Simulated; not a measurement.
# CrBe6K2Na, a composed functional: a self-consistent calculation at fixed positions

Program: an electronic-structure code (development build), plane waves with its own PAW datasets. The cell is a known structure type with other elements put in, at an estimated volume. It was generated, and needn't be a real material.

## Input

Lengths are in Å, energies in eV and positions fractional. Keys for the starting density, mixing and convergence are left out.

```yaml
crystal:
  lattice:
    - [0.0, 3.967106, 3.967106]
    - [3.967106, 0.0, 3.967106]
    - [3.967106, 3.967106, 0.0]
  atoms:
    - { symbol: Cr, position: [0.0, 0.0, 0.0] }
    - { symbol: Be, position: [0.7707, 0.2293, 0.2293] }
    - { symbol: Be, position: [0.2293, 0.7707, 0.2293] }
    - { symbol: Be, position: [0.2293, 0.7707, 0.7707] }
    - { symbol: Be, position: [0.7707, 0.2293, 0.7707] }
    - { symbol: Be, position: [0.2293, 0.2293, 0.7707] }
    - { symbol: Be, position: [0.7707, 0.7707, 0.2293] }
    - { symbol: K, position: [0.25, 0.25, 0.25] }
    - { symbol: K, position: [0.75, 0.75, 0.75] }
    - { symbol: Na, position: [0.5, 0.5, 0.5] }
kpoints:
  mp_grid: { grid: [4, 4, 4], shift: [0.0, 0.0, 0.0] }
magnetization:
  spin_polarized: false
scf:
  occupations: { method: fermi_dirac }
  lower_state_search: "off"
hamiltonian:
  pseudopotentials: { kind: paw }
  xc:
    exchange: { pbe: { weight: 1.0, kappa: 1.003, mu: 0.2368 } }
    correlation: pbesol
basis:
  ecutwfc: 420
```

## Result

- Free energy: -8518.8193 eV per cell, -851.8819 eV per atom (its zero depends on the PAW datasets)
- Energy extrapolated to zero smearing: -8518.7537 eV per cell
- Valence electrons: 53
- k-points at the start of the run: 8
- Spin: not polarised

Electrons near each atom are the smooth valence density's integral over a sphere (radii in Å: Cr 1.40, Be 1.31, K 1.40, Na 1.40). The spheres may overlap, only waves up to 11 Å⁻¹ are summed, and the values aren't ionic charges.

| Atom | Electrons |
|---|---|
| Cr 1 | 15.08 |
| Be 2 | 2.46 |
| Be 3 | 2.46 |
| Be 4 | 2.46 |
| Be 5 | 2.46 |
| Be 6 | 2.46 |
| Be 7 | 2.46 |
| K 8 | 8.18 |
| K 9 | 8.18 |
| Na 10 | 9.17 |

Long-wave Fourier components of the smooth valence density, as its integral over the cell times exp(-iG·r), in electrons:

| h k l | d, Å | Re | Im |
|---|---|---|---|
| 0 0 1 | 4.581 | 5.34 | 0.00 |
| 0 1 0 | 4.581 | 5.34 | 0.00 |
| 1 0 0 | 4.581 | 5.34 | 0.00 |
| 1 1 1 | 4.581 | 5.34 | 0.00 |
| 0 1 1 | 3.967 | 8.02 | 0.00 |
| 1 0 1 | 3.967 | 8.02 | 0.00 |
| 1 1 0 | 3.967 | 8.02 | 0.00 |
| 0 1 -1 | 2.805 | 24.2 | 0.00 |
| 1 0 -1 | 2.805 | 24.2 | 0.00 |
| 1 1 2 | 2.805 | 24.2 | 0.00 |
| 1 2 1 | 2.805 | 24.2 | 0.00 |
| 1 -1 0 | 2.805 | 24.2 | 0.00 |
| 2 1 1 | 2.805 | 24.2 | 0.00 |
| 0 1 2 | 2.392 | 1.82 | 0.00 |

This state isn't known to be the ground state.
